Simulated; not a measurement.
# Ag2Cd4Au2, r2SCAN: a self-consistent calculation at fixed positions

Program: an electronic-structure code (development build), plane waves with its own PAW datasets. The cell is strained, with displaced atoms. It was generated, and needn't be a real material.

## Input

Lengths are in Å, energies in eV and positions fractional. Keys for the starting density, mixing and convergence are left out.

```yaml
crystal:
  lattice:
    - [-3.311245, 6.574306, 3.258498]
    - [3.352588, -0.010116, 3.320073]
    - [3.334598, 3.294892, 0.007875]
  atoms:
    - { symbol: Ag, position: [0.002373, 0.989418, 0.007846] }
    - { symbol: Ag, position: [0.516996, 0.540379, 0.993728] }
    - { symbol: Cd, position: [0.125794, 0.35926, 0.249739] }
    - { symbol: Cd, position: [0.626785, 0.877707, 0.230856] }
    - { symbol: Cd, position: [0.364891, 0.150737, 0.736087] }
    - { symbol: Cd, position: [0.858004, 0.640252, 0.762576] }
    - { symbol: Au, position: [0.240384, 0.752336, 0.525391] }
    - { symbol: Au, position: [0.742768, 0.238951, 0.519686] }
kpoints:
  mp_grid: { grid: [3, 5, 5], shift: [0.0, 0.5, 0.5] }
magnetization:
  spin_polarized: false
scf:
  occupations: { method: cold, width: 0.0955 }
  lower_state_search: "off"
hamiltonian:
  pseudopotentials: { kind: paw }
  xc: r2scan
basis:
  ecutwfc: 500
```

## Result

- Free energy: -74608.4205 eV per cell, -9326.0526 eV per atom (its zero depends on the PAW datasets)
- Energy extrapolated to zero smearing: -74608.4210 eV per cell
- Valence electrons: 156
- k-points at the start of the run: 38
- Spin: not polarised

Electrons near each atom are the smooth valence density's integral over a sphere (radii in Å: Ag 1.40, Cd 1.40, Au 1.40). The spheres may overlap, only waves up to 11 Å⁻¹ are summed, and the values aren't ionic charges.

| Atom | Electrons |
|---|---|
| Ag 1 | 18.12 |
| Ag 2 | 18.18 |
| Cd 3 | 18.82 |
| Cd 4 | 18.86 |
| Cd 5 | 18.82 |
| Cd 6 | 18.87 |
| Au 7 | 17.92 |
| Au 8 | 17.94 |

Long-wave Fourier components of the smooth valence density, as its integral over the cell times exp(-iG·r), in electrons:

| h k l | d, Å | Re | Im |
|---|---|---|---|
| 1 0 0 | 7.592 | -0.17 | 2.23 |
| 0 1 1 | 4.023 | -2.32 | 4.93 |
| 0 1 0 | 4.003 | 2.18 | 2.92 |
| 1 0 1 | 3.982 | 0.23 | 2.69 |
| 1 -1 0 | 3.844 | 9.13 | 0.86 |
| 1 1 1 | 3.828 | -3.56 | -2.98 |
| 0 0 1 | 3.816 | 3.22 | 3.82 |
| 2 0 0 | 3.796 | -4.63 | -6.95 |
| 1 -1 -1 | 3.333 | -4.40 | 2.46 |
| 1 1 0 | 3.300 | -5.64 | -1.73 |
| 2 0 1 | 3.293 | -4.53 | -10.6 |
| 2 -1 0 | 3.047 | -0.34 | -2.65 |
| 1 0 -1 | 3.030 | 0.27 | 5.63 |
| 2 1 1 | 3.023 | 2.00 | 5.07 |

This state isn't known to be the ground state.
